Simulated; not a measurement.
# ErCo2Si2, PBE: a self-consistent calculation at fixed positions

Program: an electronic-structure code (development build), plane waves with its own PAW datasets. The cell is strained, with displaced atoms. It was generated, and needn't be a real material.

## Input

Lengths are in Å, energies in eV and positions fractional. Keys for the starting density, mixing and convergence are left out.

```yaml
crystal:
  lattice:
    - [0.018944, 3.921576, -0.043074]
    - [3.907056, 0.018944, 0.029158]
    - [1.92648, 2.024208, -4.865206]
  atoms:
    - { symbol: Er, position: [0.006361, 0.003606, 0.970877], spin: 3.0 }
    - { symbol: Co, position: [0.769993, 0.205182, 0.506622], spin: 3.0 }
    - { symbol: Co, position: [0.227779, 0.745681, 0.519087], spin: 3.0 }
    - { symbol: Si, position: [0.400229, 0.360218, 0.26906], spin: 0.0 }
    - { symbol: Si, position: [0.629187, 0.622374, 0.743371], spin: 0.0 }
kpoints:
  mp_grid: { grid: [5, 5, 4], shift: [0.5, 0.0, 0.5] }
magnetization:
  spin_polarized: true
scf:
  occupations: { method: methfessel_paxton, width: 0.0213 }
hamiltonian:
  pseudopotentials: { kind: paw }
  xc: pbe
basis:
  ecutwfc: 420
```

## Result

- Free energy: -23614.5692 eV per cell, -4722.9138 eV per atom (its zero depends on the PAW datasets)
- Energy extrapolated to zero smearing: -23614.5692 eV per cell
- Valence electrons: 64
- k-points at the start of the run: 50
- Spin: collinear
- Total spin moment of the cell: about 2.8 μB

Electrons near each atom are the smooth valence density's integral over a sphere (radii in Å: Er 1.40, Co 1.39, Si 1.40). The spheres may overlap, only waves up to 11 Å⁻¹ are summed, and the values aren't ionic charges. The spin moments are the program's own, from other spheres that don't overlap.

| Atom | Electrons | Spin moment, μB |
|---|---|---|
| Er 1 | 19.96 | 2.66 |
| Co 2 | 17.18 | 0.06 |
| Co 3 | 17.18 | 0.07 |
| Si 4 | 3.76 | 0.00 |
| Si 5 | 3.98 | 0.00 |

Long-wave Fourier components of the smooth valence density, as its integral over the cell times exp(-iG·r), in electrons:

| h k l | d, Å | Re | Im |
|---|---|---|---|
| 0 0 1 | 4.857 | -12.4 | 5.79 |
| 1 0 1 | 3.664 | 11.5 | 2.79 |
| 0 1 0 | 3.644 | 17.3 | 0.06 |
| 1 0 0 | 3.608 | 17.2 | -0.36 |
| 0 1 1 | 3.606 | 9.06 | 2.20 |
| 1 1 1 | 2.781 | -8.88 | -0.47 |
| 1 -1 0 | 2.754 | -7.84 | 2.95 |
| 1 0 2 | 2.524 | 14.3 | 3.71 |
| 0 1 -1 | 2.512 | 11.3 | -2.98 |
| 0 1 2 | 2.475 | 17.2 | 4.14 |
| 1 0 -1 | 2.470 | 9.10 | -3.16 |
| 0 0 2 | 2.429 | 32.3 | 0.91 |
| 1 -1 1 | 2.423 | 33.0 | -2.84 |
| 1 1 2 | 2.419 | 33.6 | 3.69 |

This state isn't known to be the ground state. An open f shell has many self-consistent states, and a run often ends in a higher one.
